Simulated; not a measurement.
# V4Co4B4, a composed functional: a self-consistent calculation at fixed positions

Program: an electronic-structure code (development build), plane waves with its own PAW datasets. The cell is a known structure type with other elements put in, then strained and with its atoms displaced. It was generated, and needn't be a real material.

## Input

Lengths are in Å, energies in eV and positions fractional. Keys for the starting density, mixing and convergence are left out.

```yaml
crystal:
  lattice:
    - [5.546083, 0.155898, 0.120043]
    - [0.094173, 3.428291, 0.048084]
    - [0.138238, 0.091665, 6.409868]
  atoms:
    - { symbol: V, position: [0.021718, 0.247458, 0.818388] }
    - { symbol: V, position: [0.48969, 0.758961, 0.327433] }
    - { symbol: V, position: [0.518241, 0.254189, 0.672639] }
    - { symbol: V, position: [0.968168, 0.781655, 0.174555] }
    - { symbol: Co, position: [0.15289, 0.23546, 0.44222] }
    - { symbol: Co, position: [0.358073, 0.763191, 0.939163] }
    - { symbol: Co, position: [0.638876, 0.252688, 0.06458] }
    - { symbol: Co, position: [0.851586, 0.745452, 0.57448] }
    - { symbol: B, position: [0.264908, 0.247798, 0.128497] }
    - { symbol: B, position: [0.234843, 0.751213, 0.633244] }
    - { symbol: B, position: [0.761687, 0.229125, 0.380995] }
    - { symbol: B, position: [0.733455, 0.776989, 0.892921] }
kpoints:
  mp_grid: { grid: [3, 5, 3], shift: [0.0, 0.5, 0.0] }
magnetization:
  spin_polarized: false
scf:
  occupations: { method: fermi_dirac }
  lower_state_search: "off"
hamiltonian:
  pseudopotentials: { kind: paw }
  xc: { exchange: r2scan, correlation: pbe }
basis:
  ecutwfc: 500
```

## Result

- Free energy: -32821.6384 eV per cell, -2735.1365 eV per atom (its zero depends on the PAW datasets)
- Energy extrapolated to zero smearing: -32821.4780 eV per cell
- Valence electrons: 132
- k-points at the start of the run: 23
- Spin: not polarised

Electrons near each atom are the smooth valence density's integral over a sphere (radii in Å: V 1.40, Co 1.39, B 1.15). The spheres may overlap, only waves up to 11 Å⁻¹ are summed, and the values aren't ionic charges.

| Atom | Electrons |
|---|---|
| V 1 | 12.46 |
| V 2 | 12.45 |
| V 3 | 12.47 |
| V 4 | 12.43 |
| Co 5 | 17.36 |
| Co 6 | 17.43 |
| Co 7 | 17.51 |
| Co 8 | 17.38 |
| B 9 | 2.98 |
| B 10 | 3.04 |
| B 11 | 3.04 |
| B 12 | 3.06 |

Long-wave Fourier components of the smooth valence density, as its integral over the cell times exp(-iG·r), in electrons:

| h k l | d, Å | Re | Im |
|---|---|---|---|
| 0 0 1 | 6.404 | -0.24 | 1.31 |
| 1 0 0 | 5.536 | -1.88 | 0.82 |
| 1 0 1 | 4.278 | -14.0 | 2.24 |
| 1 0 -1 | 4.104 | -15.4 | -0.98 |
| 0 1 0 | 3.423 | 4.54 | -0.20 |
| 0 0 2 | 3.202 | 15.6 | -2.78 |
| 0 1 1 | 3.053 | 6.63 | -1.04 |
| 0 1 -1 | 2.986 | -4.94 | 3.08 |
| 1 1 0 | 2.986 | -0.81 | -1.27 |
| 1 -1 0 | 2.843 | 3.55 | -1.82 |
| 1 0 2 | 2.824 | 24.0 | -3.22 |
| 2 0 0 | 2.768 | 12.8 | 0.22 |
| 1 1 1 | 2.755 | 30.2 | -0.63 |
| 1 0 -2 | 2.723 | -28.0 | -0.69 |

This state isn't known to be the ground state.
